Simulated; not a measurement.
# NaCrS2, PBE: a self-consistent calculation at fixed positions

Program: an electronic-structure code (development build), plane waves with its own PAW datasets. The cell is strained, with displaced atoms. It was generated, and needn't be a real material.

## Input

Lengths are in Å, energies in eV and positions fractional. Keys for the starting density, mixing and convergence are left out.

```yaml
crystal:
  lattice:
    - [3.632273, -0.002073, -0.000516]
    - [-1.817932, 3.145981, 0.0027]
    - [-1.817672, 1.05447, 6.592957]
  atoms:
    - { symbol: Na, position: [0.504544, 0.504311, 0.507117] }
    - { symbol: Cr, position: [0.994044, 0.008923, 0.994436], spin: 3, spin_axis: [1.0, 0.0, 0.0] }
    - { symbol: S, position: [0.2669, 0.727669, 0.79456] }
    - { symbol: S, position: [0.734062, 0.267292, 0.196627] }
kpoints:
  mp_grid: { grid: [6, 6, 3], shift: [0.5, 0.5, 0.5] }
magnetization:
  noncollinear: true
  spin_orbit: false
  spin_spiral: { q: [0.0, 0.0, 0.0] }
scf:
  occupations: { method: fermi_dirac, width: 0.0102 }
hamiltonian:
  pseudopotentials: { kind: paw }
  xc: pbe
basis:
  ecutwfc: 420
```

## Result

- Free energy: -6672.0633 eV per cell, -1668.0158 eV per atom (its zero depends on the PAW datasets)
- Energy extrapolated to zero smearing: -6672.0633 eV per cell
- Valence electrons: 35
- k-points at the start of the run: 54
- Spin: spinor wavefunctions

Electrons near each atom are the smooth valence density's integral over a sphere (radii in Å: Na 1.40, Cr 1.40, S 1.32). The spheres may overlap, only waves up to 11 Å⁻¹ are summed, and the values aren't ionic charges. The spin moments are the program's own, under a smooth weight round each atom that overlaps its neighbours', so an atom can show some of a neighbour's spin and they needn't add up to the total. Each is in the spiral's frame at its atom.

| Atom | Electrons | Spin moment (x, y, z), μB |
|---|---|---|
| Na 1 | 8.28 | 0.00, 0.00, 0.00 |
| Cr 2 | 13.18 | 2.70, 0.00, 0.00 |
| S 3 | 5.39 | 0.00, 0.00, 0.00 |
| S 4 | 5.36 | -0.01, 0.00, 0.00 |

Long-wave Fourier components of the smooth valence density, as the integral over the cell of the density times exp(-iG·r), in electrons:

| h k l | d, Å | Re | Im |
|---|---|---|---|
| 0 0 1 | 6.592 | 7.52 | 0.89 |
| 0 0 2 | 3.296 | 11.6 | -0.21 |
| 1 -1 -1 | 3.108 | 2.34 | 0.29 |
| 1 0 0 | 3.105 | 2.21 | 0.54 |
| 0 1 0 | 3.105 | 2.08 | -0.35 |
| 0 1 1 | 2.998 | 10.7 | -0.92 |
| 1 -1 0 | 2.998 | 10.7 | 0.97 |
| 1 0 -1 | 2.996 | 10.8 | 0.30 |
| 1 -1 -2 | 2.656 | 18.7 | 0.47 |
| 1 0 1 | 2.654 | 18.6 | 0.25 |
| 0 1 -1 | 2.652 | 18.6 | -0.71 |
| 0 1 2 | 2.463 | 0.44 | 0.69 |
| 1 -1 1 | 2.461 | 0.20 | 1.31 |
| 1 0 -2 | 2.461 | 0.34 | -0.53 |

This state isn't known to be the ground state.
